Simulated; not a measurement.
# EuB2Al2, a composed functional: a self-consistent calculation at fixed positions

Program: an electronic-structure code (development build), plane waves with its own PAW datasets. The cell is a known structure type with other elements put in, at an estimated volume. It was generated, and needn't be a real material.

## Input

Lengths are in Å, energies in eV and positions fractional. Keys for the starting density, mixing and convergence are left out.

```yaml
crystal:
  lattice:
    - [1.924863, 3.333959, 0.0]
    - [-1.924863, 3.333959, 0.0]
    - [0.0, 0.0, 6.687231]
  atoms:
    - { symbol: Eu, position: [0.0, 0.0, 0.0] }
    - { symbol: B, position: [0.33333, 0.33334, 0.2684] }
    - { symbol: B, position: [0.66667, 0.66666, 0.7316] }
    - { symbol: Al, position: [0.33333, 0.33334, 0.6383] }
    - { symbol: Al, position: [0.66667, 0.66666, 0.3617] }
kpoints:
  mp_grid: { grid: [3, 3, 2], shift: [0, 0, 0] }
magnetization:
  spin_polarized: false
scf:
  occupations: { method: fermi_dirac }
hamiltonian:
  pseudopotentials: { kind: paw }
  xc: { exchange: pbe, correlation: pbe, exx: { coeff: 0.085 } }
basis:
  ecutwfc: 420
```

## Result

The hybrid ran on the mesh above. Its free energy and density were then corrected to a 5×5×3 mesh, by adding the change that a PBE run showed between the two meshes.

- Free energy: -10146.8314 eV per cell, -2029.3663 eV per atom (its zero depends on the PAW datasets)
- Valence electrons: 29
- Spin: not polarised

Electrons near each atom are the smooth valence density's integral over a sphere (radii in Å: Eu 1.40, B 1.15, Al 1.40). The spheres may overlap, only waves up to 11 Å⁻¹ are summed, and the values aren't ionic charges.

| Atom | Electrons |
|---|---|
| Eu 1 | 14.66 |
| B 2 | 2.62 |
| B 3 | 2.62 |
| Al 4 | 2.16 |
| Al 5 | 2.16 |

Long-wave Fourier components of the smooth valence density, as its integral over the cell times exp(-iG·r), in electrons:

| h k l | d, Å | Re | Im |
|---|---|---|---|
| 0 0 1 | 6.687 | 11.4 | 0.00 |
| 0 0 2 | 3.344 | 6.93 | 0.00 |
| 1 0 0 | 3.334 | 8.01 | 0.00 |
| 0 1 0 | 3.334 | 8.01 | 0.00 |
| 1 1 0 | 3.334 | 8.01 | 0.00 |
| 1 0 1 | 2.984 | 8.13 | 0.00 |
| 1 0 -1 | 2.984 | 11.7 | 0.00 |
| 1 1 1 | 2.984 | 11.7 | 0.00 |
| 1 1 -1 | 2.984 | 8.13 | 0.00 |
| 0 1 1 | 2.984 | 8.13 | 0.00 |
| 0 1 -1 | 2.984 | 11.7 | 0.00 |
| 1 0 2 | 2.361 | 8.40 | 0.00 |
| 1 0 -2 | 2.361 | 8.02 | 0.00 |
| 1 1 2 | 2.361 | 8.02 | 0.00 |

This state isn't known to be the ground state.
